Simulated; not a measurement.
# Dy2Ni4, r2SCAN: a self-consistent calculation at fixed positions

Program: an electronic-structure code (development build), plane waves with its own PAW datasets. The cell is a known structure type with other elements put in, at an estimated volume. It was generated, and needn't be a real material.

## Input

Lengths are in Å, energies in eV and positions fractional. Keys for the starting density, mixing and convergence are left out.

```yaml
crystal:
  lattice:
    - [0.0, 3.558961, 3.558961]
    - [3.558961, 0.0, 3.558961]
    - [3.558961, 3.558961, 0.0]
  atoms:
    - { symbol: Dy, position: [0.0, 0.0, 0.0] }
    - { symbol: Dy, position: [0.25, 0.25, 0.25] }
    - { symbol: Ni, position: [0.625, 0.625, 0.625] }
    - { symbol: Ni, position: [0.125, 0.625, 0.625] }
    - { symbol: Ni, position: [0.625, 0.625, 0.125] }
    - { symbol: Ni, position: [0.625, 0.125, 0.625] }
kpoints:
  mp_grid: { grid: [5, 5, 5], shift: [0.0, 0.0, 0.0] }
magnetization:
  spin_polarized: false
scf:
  occupations: { method: fermi_dirac, width: 0.0162 }
hamiltonian:
  pseudopotentials: { kind: paw }
  xc: r2scan
basis:
  ecutwfc: 500
```

## Result

- Free energy: -44609.8444 eV per cell, -7434.9741 eV per atom (its zero depends on the PAW datasets)
- Energy extrapolated to zero smearing: -44609.8282 eV per cell
- Valence electrons: 112
- k-points at the start of the run: 63 (the crystal's symmetry wasn't imposed)
- Spin: not polarised

Electrons near each atom are the smooth valence density's integral over a sphere (radii in Å: Dy 1.40, Ni 1.38). The spheres may overlap, only waves up to 11 Å⁻¹ are summed, and the values aren't ionic charges.

| Atom | Electrons |
|---|---|
| Dy 1 | 18.02 |
| Dy 2 | 18.02 |
| Ni 3 | 17.86 |
| Ni 4 | 17.86 |
| Ni 5 | 17.86 |
| Ni 6 | 17.86 |

Long-wave Fourier components of the smooth valence density, as its integral over the cell times exp(-iG·r), in electrons:

| h k l | d, Å | Re | Im |
|---|---|---|---|
| 0 0 1 | 4.109 | -6.61 | 6.61 |
| 0 1 0 | 4.109 | -6.61 | 6.61 |
| 1 0 0 | 4.109 | -6.61 | 6.61 |
| 1 1 1 | 4.109 | -6.61 | -6.61 |
| 0 1 -1 | 2.517 | 21.9 | 0.00 |
| 1 0 -1 | 2.517 | 21.8 | 0.00 |
| 1 1 2 | 2.517 | 21.9 | 0.00 |
| 1 2 1 | 2.517 | 21.9 | 0.00 |
| 1 -1 0 | 2.517 | 21.8 | 0.00 |
| 2 1 1 | 2.517 | 21.8 | 0.00 |
| 0 1 2 | 2.146 | 25.0 | 25.0 |
| 0 2 1 | 2.146 | 25.0 | 25.0 |
| 1 0 2 | 2.146 | 25.0 | 25.0 |
| 1 1 -1 | 2.146 | 25.0 | -25.0 |

This state isn't known to be the ground state.
